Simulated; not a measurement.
# Th3Ga3, PBE: a self-consistent calculation at fixed positions

Program: an electronic-structure code (development build), plane waves with its own PAW datasets. The cell is a known structure type with other elements put in, at an estimated volume. It was generated, and needn't be a real material.

## Input

Lengths are in Å, energies in eV and positions fractional. Keys for the starting density, mixing and convergence are left out.

```yaml
crystal:
  lattice:
    - [5.663378, 0.0, 0.0]
    - [0.0, 3.483471, 0.0]
    - [-2.12288, 0.0, 8.208568]
  atoms:
    - { symbol: Th, position: [0.263, 0.5, 0.336] }
    - { symbol: Th, position: [0.737, 0.5, 0.664] }
    - { symbol: Ga, position: [0.234, 0.0, 0.66] }
    - { symbol: Ga, position: [0.766, 0.0, 0.34] }
    - { symbol: Th, position: [0.5, 0.5, 0.0] }
    - { symbol: Ga, position: [0.0, 0.0, 0.0] }
kpoints:
  mp_grid: { grid: [4, 5, 3], shift: [0.0, 0.0, 0.0] }
magnetization:
  spin_polarized: false
scf:
  occupations: { method: gaussian, width: 0.0137 }
  lower_state_search: "off"
hamiltonian:
  pseudopotentials: { kind: paw }
  xc: pbe
basis:
  ecutwfc: 420
```

## Result

- Free energy: -51051.8378 eV per cell, -8508.6396 eV per atom (its zero depends on the PAW datasets)
- Energy extrapolated to zero smearing: -51051.8371 eV per cell
- Valence electrons: 75
- k-points at the start of the run: 21
- Spin: not polarised

Electrons near each atom are the smooth valence density's integral over a sphere (radii in Å: Th 1.40, Ga 1.40). The spheres may overlap, only waves up to 11 Å⁻¹ are summed, and the values aren't ionic charges.

| Atom | Electrons |
|---|---|
| Th 1 | 8.56 |
| Th 2 | 8.56 |
| Ga 3 | 11.90 |
| Ga 4 | 11.90 |
| Th 5 | 8.52 |
| Ga 6 | 11.88 |

Long-wave Fourier components of the smooth valence density, as its integral over the cell times exp(-iG·r), in electrons:

| h k l | d, Å | Re | Im |
|---|---|---|---|
| 0 0 1 | 8.209 | -1.18 | 0.00 |
| 1 0 0 | 5.483 | 4.11 | 0.00 |
| 1 0 -1 | 5.200 | -2.59 | 0.00 |
| 1 0 1 | 4.109 | 10.6 | 0.00 |
| 0 0 2 | 4.104 | 1.92 | 0.00 |
| 1 0 -2 | 3.770 | 12.7 | 0.00 |
| 0 1 0 | 3.483 | 14.8 | 0.00 |
| 0 1 1 | 3.207 | -0.54 | 0.00 |
| 0 1 -1 | 3.207 | -0.54 | 0.00 |
| 1 0 2 | 2.950 | -5.03 | 0.00 |
| 1 1 0 | 2.940 | 14.9 | 0.00 |
| 1 -1 0 | 2.940 | 14.9 | 0.00 |
| 1 1 -1 | 2.894 | -9.75 | 0.00 |
| 1 -1 -1 | 2.894 | -9.75 | 0.00 |

This state isn't known to be the ground state.
